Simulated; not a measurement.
# Pb2Pt4O8, r2SCAN: a self-consistent calculation at fixed positions

Program: an electronic-structure code (development build), plane waves with its own PAW datasets. The cell is strained, with displaced atoms. It was generated, and needn't be a real material.

## Input

Lengths are in Å, energies in eV and positions fractional. Keys for the starting density, mixing and convergence are left out.

```yaml
crystal:
  lattice:
    - [6.138861, -0.00653, -0.000297]
    - [-2.852886, 6.073273, 0.001484]
    - [-1.794091, -1.621723, 5.051867]
  atoms:
    - { symbol: Pb, position: [0.767664, 0.856088, 0.136614] }
    - { symbol: Pb, position: [0.229943, 0.129207, 0.850236] }
    - { symbol: Pt, position: [0.028149, 0.526457, 0.467008] }
    - { symbol: Pt, position: [0.507746, 0.998657, 0.495609] }
    - { symbol: Pt, position: [0.940625, 0.477204, 0.948837] }
    - { symbol: Pt, position: [0.503013, 0.489354, 0.543359] }
    - { symbol: O, position: [0.630287, 0.307997, 0.369379] }
    - { symbol: O, position: [0.415193, 0.710024, 0.690751] }
    - { symbol: O, position: [0.355691, 0.506242, 0.121875] }
    - { symbol: O, position: [0.672586, 0.487656, 0.883394] }
    - { symbol: O, position: [0.169342, 0.870988, 0.176207] }
    - { symbol: O, position: [0.808285, 0.158809, 0.86728] }
    - { symbol: O, position: [0.152046, 0.287604, 0.478637] }
    - { symbol: O, position: [0.854013, 0.707611, 0.512036] }
kpoints:
  mp_grid: { grid: [4, 3, 4], shift: [0.0, 0.0, 0.5] }
magnetization:
  spin_polarized: false
scf:
  occupations: { method: fermi_dirac }
  lower_state_search: "off"
hamiltonian:
  pseudopotentials: { kind: paw }
  xc: r2scan
basis:
  ecutwfc: 500
```

## Result

- Free energy: -78521.7512 eV per cell, -5608.6965 eV per atom (its zero depends on the PAW datasets)
- Energy extrapolated to zero smearing: -78521.6764 eV per cell
- Valence electrons: 148
- k-points at the start of the run: 24
- Spin: not polarised

Electrons near each atom are the smooth valence density's integral over a sphere (radii in Å: Pb 1.40, Pt 1.40, O 0.95). The spheres may overlap, only waves up to 11 Å⁻¹ are summed, and the values aren't ionic charges.

| Atom | Electrons |
|---|---|
| Pb 1 | 11.87 |
| Pb 2 | 11.79 |
| Pt 3 | 17.29 |
| Pt 4 | 16.98 |
| Pt 5 | 18.12 |
| Pt 6 | 17.80 |
| O 7 | 5.66 |
| O 8 | 5.72 |
| O 9 | 5.55 |
| O 10 | 6.21 |
| O 11 | 5.62 |
| O 12 | 5.72 |
| O 13 | 5.75 |
| O 14 | 5.68 |

Long-wave Fourier components of the smooth valence density, as the integral over the cell of the density times exp(-iG·r), in electrons:

| h k l | d, Å | Re | Im |
|---|---|---|---|
| 0 1 0 | 5.779 | -25.7 | -0.51 |
| 1 -1 0 | 5.334 | -8.01 | -5.59 |
| 0 0 1 | 5.052 | -18.4 | 5.27 |
| 1 0 0 | 5.050 | -1.85 | 5.55 |
| 1 0 -1 | 4.675 | 19.9 | 11.1 |
| 0 1 -1 | 4.556 | -3.01 | 3.08 |
| 1 -1 -1 | 3.996 | 6.46 | -2.02 |
| 1 -1 1 | 3.409 | 7.39 | 0.18 |
| 1 1 -1 | 3.357 | -10.7 | -12.4 |
| 0 1 1 | 3.332 | 15.3 | -6.67 |
| 1 -2 0 | 3.316 | 3.57 | 2.25 |
| 1 1 0 | 3.113 | -17.5 | -3.25 |
| 1 0 1 | 3.001 | 20.0 | 2.17 |
| 2 -1 -1 | 2.966 | -27.9 | -5.22 |

This state isn't known to be the ground state.
